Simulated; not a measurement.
# NaF6P, a composed functional: a self-consistent calculation at fixed positions

Program: an electronic-structure code (development build), plane waves with its own PAW datasets. The cell is strained, with displaced atoms. It was generated, and needn't be a real material.

## Input

Lengths are in Å, energies in eV and positions fractional. Keys for the starting density, mixing and convergence are left out.

```yaml
crystal:
  lattice:
    - [0.012547, 3.852746, 3.851448]
    - [3.829989, 0.058393, 3.805602]
    - [3.834262, 3.811173, 0.05412]
  atoms:
    - { symbol: Na, position: [0.499204, 0.498529, 0.489136] }
    - { symbol: F, position: [0.77127, 0.201273, 0.221799] }
    - { symbol: F, position: [0.185626, 0.802097, 0.241195] }
    - { symbol: F, position: [0.189231, 0.800051, 0.823489] }
    - { symbol: F, position: [0.782678, 0.18141, 0.805858] }
    - { symbol: F, position: [0.203262, 0.187245, 0.810549] }
    - { symbol: F, position: [0.816417, 0.760753, 0.21685] }
    - { symbol: P, position: [0.000672, 0.000489, 0.012366] }
kpoints:
  mp_grid: { grid: [2, 3, 3], shift: [0, 0, 0] }
magnetization:
  spin_polarized: false
scf:
  occupations: { method: gaussian, width: 0.0272 }
hamiltonian:
  pseudopotentials: { kind: paw }
  xc:
    exchange: pbe
    correlation: pbe
    exx: [{ coeff: 0.195, omega: 0.491 }, { coeff: 0.094 }]
total_charge: -1
basis:
  ecutwfc: 420
```

## Result

The hybrid ran on the mesh above. Its free energy and density were then corrected to a 4×4×4 mesh, by adding the change that a PBE run showed between the two meshes.

- Free energy: -7088.3998 eV per cell, -886.0500 eV per atom (its zero depends on the PAW datasets)
- Valence electrons: 57
- k-points at the start of the run: 10
- Spin: not polarised

Electrons near each atom are the smooth valence density's integral over a sphere (radii in Å: Na 1.40, F 0.96, P 1.39). The spheres may overlap, only waves up to 11 Å⁻¹ are summed, and the values aren't ionic charges.

| Atom | Electrons |
|---|---|
| Na 1 | 8.50 |
| F 2 | 6.92 |
| F 3 | 6.93 |
| F 4 | 7.01 |
| F 5 | 6.89 |
| F 6 | 6.99 |
| F 7 | 6.91 |
| P 8 | 13.04 |

Long-wave Fourier components of the smooth valence density, as its integral over the cell times exp(-iG·r), in electrons:

| h k l | d, Å | Re | Im |
|---|---|---|---|
| 1 1 1 | 4.447 | 4.96 | -0.81 |
| 1 0 0 | 4.428 | 6.40 | 0.53 |
| 0 0 1 | 4.364 | 5.14 | -1.99 |
| 0 1 0 | 4.357 | 6.37 | 0.67 |
| 0 1 1 | 3.826 | 23.5 | 1.61 |
| 1 0 1 | 3.802 | 22.6 | -1.13 |
| 1 1 0 | 3.800 | 23.1 | 2.32 |
| 2 1 1 | 2.724 | 0.13 | 0.91 |
| 1 1 2 | 2.703 | 0.20 | 2.78 |
| 1 2 1 | 2.699 | 0.66 | -0.31 |
| 1 0 -1 | 2.693 | 0.90 | -0.31 |
| 1 -1 0 | 2.691 | 0.87 | -3.81 |
| 0 1 -1 | 2.653 | 0.57 | -2.76 |
| 1 2 2 | 2.314 | -11.1 | 0.50 |

This state isn't known to be the ground state.
